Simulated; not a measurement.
# SbGaRb4Se4, a composed functional: a self-consistent calculation at fixed positions

Program: an electronic-structure code (development build), plane waves with its own PAW datasets. The cell is a crystal's, with a point defect. It was generated, and needn't be a real material.

## Input

Lengths are in Å, energies in eV and positions fractional. Keys for the starting density, mixing and convergence are left out.

```yaml
crystal:
  lattice:
    - [8.205328, 0.122947, -0.107133]
    - [0.155172, 10.096828, 0.115285]
    - [-0.061665, 0.052577, 4.760765]
  atoms:
    - { symbol: Sb, position: [0.490027, 0.500893, 0.011441] }
    - { symbol: Ga, position: [0.993271, 0.990217, 0.00673] }
    - { symbol: Rb, position: [0.399896, 0.832947, 0.506132] }
    - { symbol: Rb, position: [0.624236, 0.149674, 0.511744] }
    - { symbol: Rb, position: [0.893937, 0.669732, 0.482803] }
    - { symbol: Rb, position: [0.113087, 0.319204, 0.491211] }
    - { symbol: Se, position: [0.23966, 0.593635, 0.007902] }
    - { symbol: Se, position: [0.766284, 0.395647, 0.986471] }
    - { symbol: Se, position: [0.722972, 0.902457, 0.998106] }
    - { symbol: Se, position: [0.277327, 0.092155, 0.006148] }
kpoints:
  mp_grid: { grid: [3, 2, 4], shift: [0.5, 0.0, 0.0] }
magnetization:
  spin_polarized: false
scf:
  occupations: { method: gaussian, width: 0.0331 }
  lower_state_search: "off"
hamiltonian:
  pseudopotentials: { kind: paw }
  xc: { exchange: { pbe: 0.26, b88: 0.74 }, correlation: pbesol }
total_charge: -1
basis:
  ecutwfc: 420
```

## Result

- Free energy: -45375.6776 eV per cell, -4537.5678 eV per atom (its zero depends on the PAW datasets)
- Energy extrapolated to zero smearing: -45375.6737 eV per cell
- Valence electrons: 129
- k-points at the start of the run: 14
- Spin: not polarised

Electrons near each atom are the smooth valence density's integral over a sphere (radii in Å: Sb 1.40, Ga 1.40, Rb 1.40, Se 1.40). The spheres may overlap, only waves up to 11 Å⁻¹ are summed, and the values aren't ionic charges.

| Atom | Electrons |
|---|---|
| Sb 1 | 13.33 |
| Ga 2 | 11.83 |
| Rb 3 | 7.47 |
| Rb 4 | 7.47 |
| Rb 5 | 7.47 |
| Rb 6 | 7.47 |
| Se 7 | 15.25 |
| Se 8 | 15.05 |
| Se 9 | 15.03 |
| Se 10 | 14.96 |

Long-wave Fourier components of the smooth valence density, as its integral over the cell times exp(-iG·r), in electrons:

| h k l | d, Å | Re | Im |
|---|---|---|---|
| 0 1 0 | 10.091 | 0.22 | 0.60 |
| 1 0 0 | 8.200 | -4.04 | 0.28 |
| 1 1 0 | 6.462 | 7.89 | 1.55 |
| 1 -1 0 | 6.270 | 7.20 | 2.96 |
| 0 2 0 | 5.046 | 29.4 | 1.10 |
| 0 0 1 | 4.759 | 52.4 | -1.53 |
| 1 2 0 | 4.358 | -39.8 | -0.44 |
| 0 1 1 | 4.343 | -0.08 | 0.76 |
| 0 1 -1 | 4.266 | -2.27 | -0.30 |
| 1 -2 0 | 4.239 | 32.7 | -3.03 |
| 1 0 -1 | 4.164 | -0.40 | -0.03 |
| 2 0 0 | 4.100 | -24.7 | 2.84 |
| 1 0 1 | 4.069 | -5.14 | -1.41 |
| 1 -1 -1 | 3.855 | 22.2 | 2.46 |

This state isn't known to be the ground state.
